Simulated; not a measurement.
# Ge3Ca2Be4, PBE: a self-consistent calculation at fixed positions

Program: an electronic-structure code (development build), plane waves with its own PAW datasets. The cell is a crystal's, with a point defect. It was generated, and needn't be a real material.

## Input

Lengths are in Å, energies in eV and positions fractional. Keys for the starting density, mixing and convergence are left out.

```yaml
crystal:
  lattice:
    - [4.075336, 0.076909, -0.109417]
    - [0.076909, 3.945415, -0.007666]
    - [-0.270004, -0.018917, 9.545697]
  atoms:
    - { symbol: Ge, position: [0.250811, 0.227743, 0.361509] }
    - { symbol: Ge, position: [0.739979, 0.761539, 0.641995] }
    - { symbol: Ca, position: [0.269994, 0.234724, 0.750414] }
    - { symbol: Ca, position: [0.757872, 0.737788, 0.26636] }
    - { symbol: Be, position: [0.247913, 0.244161, 0.107448] }
    - { symbol: Be, position: [0.757827, 0.744244, 0.895182] }
    - { symbol: Ge, position: [0.239346, 0.731086, 0.993787] }
    - { symbol: Be, position: [0.732997, 0.229662, 0.49918] }
    - { symbol: Be, position: [0.247948, 0.759113, 0.500085] }
kpoints:
  mp_grid: { grid: [5, 5, 2], shift: [0.5, 0.5, 0.0] }
magnetization:
  spin_polarized: false
scf:
  occupations: { method: gaussian, width: 0.0272 }
  lower_state_search: "off"
hamiltonian:
  pseudopotentials: { kind: paw }
  xc: pbe
basis:
  ecutwfc: 420
```

## Result

- Free energy: -16891.0624 eV per cell, -1876.7847 eV per atom (its zero depends on the PAW datasets)
- Energy extrapolated to zero smearing: -16891.0624 eV per cell
- Valence electrons: 70
- k-points at the start of the run: 26
- Spin: not polarised

Electrons near each atom are the smooth valence density's integral over a sphere (radii in Å: Ge 1.40, Ca 1.40, Be 1.31). The spheres may overlap, only waves up to 11 Å⁻¹ are summed, and the values aren't ionic charges.

| Atom | Electrons |
|---|---|
| Ge 1 | 13.19 |
| Ge 2 | 13.16 |
| Ca 3 | 8.55 |
| Ca 4 | 8.51 |
| Be 5 | 1.81 |
| Be 6 | 1.85 |
| Ge 7 | 13.26 |
| Be 8 | 1.88 |
| Be 9 | 1.91 |

Long-wave Fourier components of the smooth valence density, as its integral over the cell times exp(-iG·r), in electrons:

| h k l | d, Å | Re | Im |
|---|---|---|---|
| 0 0 1 | 9.535 | -5.33 | 0.73 |
| 0 0 2 | 4.768 | -4.60 | 2.64 |
| 1 0 0 | 4.068 | -0.57 | -11.4 |
| 0 1 0 | 3.943 | 1.36 | 11.3 |
| 1 0 -1 | 3.818 | 5.68 | -9.89 |
| 1 0 1 | 3.670 | -3.06 | -12.9 |
| 0 1 -1 | 3.647 | 2.22 | 9.67 |
| 0 1 1 | 3.641 | -7.94 | 10.7 |
| 1 0 -2 | 3.182 | -16.9 | -11.1 |
| 0 0 3 | 3.178 | 27.8 | 0.31 |
| 0 1 -2 | 3.042 | -17.7 | 8.93 |
| 0 1 2 | 3.035 | 14.6 | 9.78 |
| 1 0 2 | 3.014 | 18.8 | -9.27 |
| 1 1 0 | 2.887 | -20.3 | 0.68 |

This state isn't known to be the ground state.
